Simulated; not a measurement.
# Br3Cu4Se4Hg4, LDA: a self-consistent calculation at fixed positions

Program: an electronic-structure code (development build), plane waves with its own PAW datasets. The cell is a crystal's, with a point defect. It was generated, and needn't be a real material.

## Input

Lengths are in Å, energies in eV and positions fractional. Keys for the starting density, mixing and convergence are left out.

```yaml
crystal:
  lattice:
    - [10.301314, -0.096808, -0.070138]
    - [-0.040921, 4.243827, 0.059131]
    - [-0.06364, 0.12693, 9.471244]
  atoms:
    - { symbol: Br, position: [0.261644, 0.015298, 0.4469] }
    - { symbol: Cu, position: [0.088677, 0.00566, 0.217095] }
    - { symbol: Cu, position: [0.407096, 0.969756, 0.218606] }
    - { symbol: Cu, position: [0.581173, 0.015376, 0.786394] }
    - { symbol: Cu, position: [0.912596, 0.963909, 0.779235] }
    - { symbol: Br, position: [0.248314, 0.001662, 0.004798] }
    - { symbol: Br, position: [0.74914, 0.051685, 0.9921] }
    - { symbol: Se, position: [0.994198, 0.495242, 0.782175] }
    - { symbol: Se, position: [0.478756, 0.528873, 0.75002] }
    - { symbol: Se, position: [0.508787, 0.511796, 0.240684] }
    - { symbol: Se, position: [0.976801, 0.513426, 0.241157] }
    - { symbol: Hg, position: [0.25238, 0.537263, 0.764325] }
    - { symbol: Hg, position: [0.765153, 0.489062, 0.21364] }
    - { symbol: Hg, position: [0.007158, 0.497098, 0.504008] }
    - { symbol: Hg, position: [0.475942, 0.503659, 0.509599] }
kpoints:
  mp_grid: { grid: [2, 4, 2], shift: [0.0, 0.0, 0.5] }
magnetization:
  spin_polarized: false
scf:
  occupations: { method: fermi_dirac, width: 0.1131 }
  lower_state_search: "off"
hamiltonian:
  pseudopotentials: { kind: paw }
  xc: lda
total_charge: 1
basis:
  ecutwfc: 420
```

## Result

- Free energy: -109933.5630 eV per cell, -7328.9042 eV per atom (its zero depends on the PAW datasets)
- Energy extrapolated to zero smearing: -109933.5334 eV per cell
- Valence electrons: 240
- k-points at the start of the run: 8
- Spin: not polarised

Electrons near each atom are the smooth valence density's integral over a sphere (radii in Å: Br 1.40, Cu 1.40, Se 1.40, Hg 1.40). The spheres may overlap, only waves up to 11 Å⁻¹ are summed, and the values aren't ionic charges.

| Atom | Electrons |
|---|---|
| Br 1 | 5.98 |
| Cu 2 | 18.34 |
| Cu 3 | 18.49 |
| Cu 4 | 18.34 |
| Cu 5 | 18.52 |
| Br 6 | 6.02 |
| Br 7 | 6.02 |
| Se 8 | 15.09 |
| Se 9 | 15.40 |
| Se 10 | 15.08 |
| Se 11 | 15.39 |
| Hg 12 | 18.58 |
| Hg 13 | 18.75 |
| Hg 14 | 18.51 |
| Hg 15 | 18.68 |

Long-wave Fourier components of the smooth valence density, as its integral over the cell times exp(-iG·r), in electrons:

| h k l | d, Å | Re | Im |
|---|---|---|---|
| 1 0 0 | 10.299 | 1.14 | -10.1 |
| 0 0 1 | 9.468 | -5.23 | -0.33 |
| 1 0 -1 | 7.016 | 1.94 | 14.5 |
| 1 0 1 | 6.925 | 3.86 | 8.81 |
| 2 0 0 | 5.150 | 68.9 | 15.8 |
| 0 0 2 | 4.734 | -98.7 | -1.29 |
| 2 0 -1 | 4.549 | -30.9 | -8.04 |
| 2 0 1 | 4.499 | -30.8 | 0.71 |
| 1 0 -2 | 4.323 | 1.83 | -9.18 |
| 1 0 2 | 4.280 | -2.57 | -1.70 |
| 0 1 0 | 4.242 | -34.8 | 9.37 |
| 1 -1 0 | 3.949 | -7.67 | -2.52 |
| 0 1 1 | 3.911 | 34.1 | -2.56 |
| 1 1 0 | 3.897 | 3.76 | -6.07 |

This state isn't known to be the ground state.
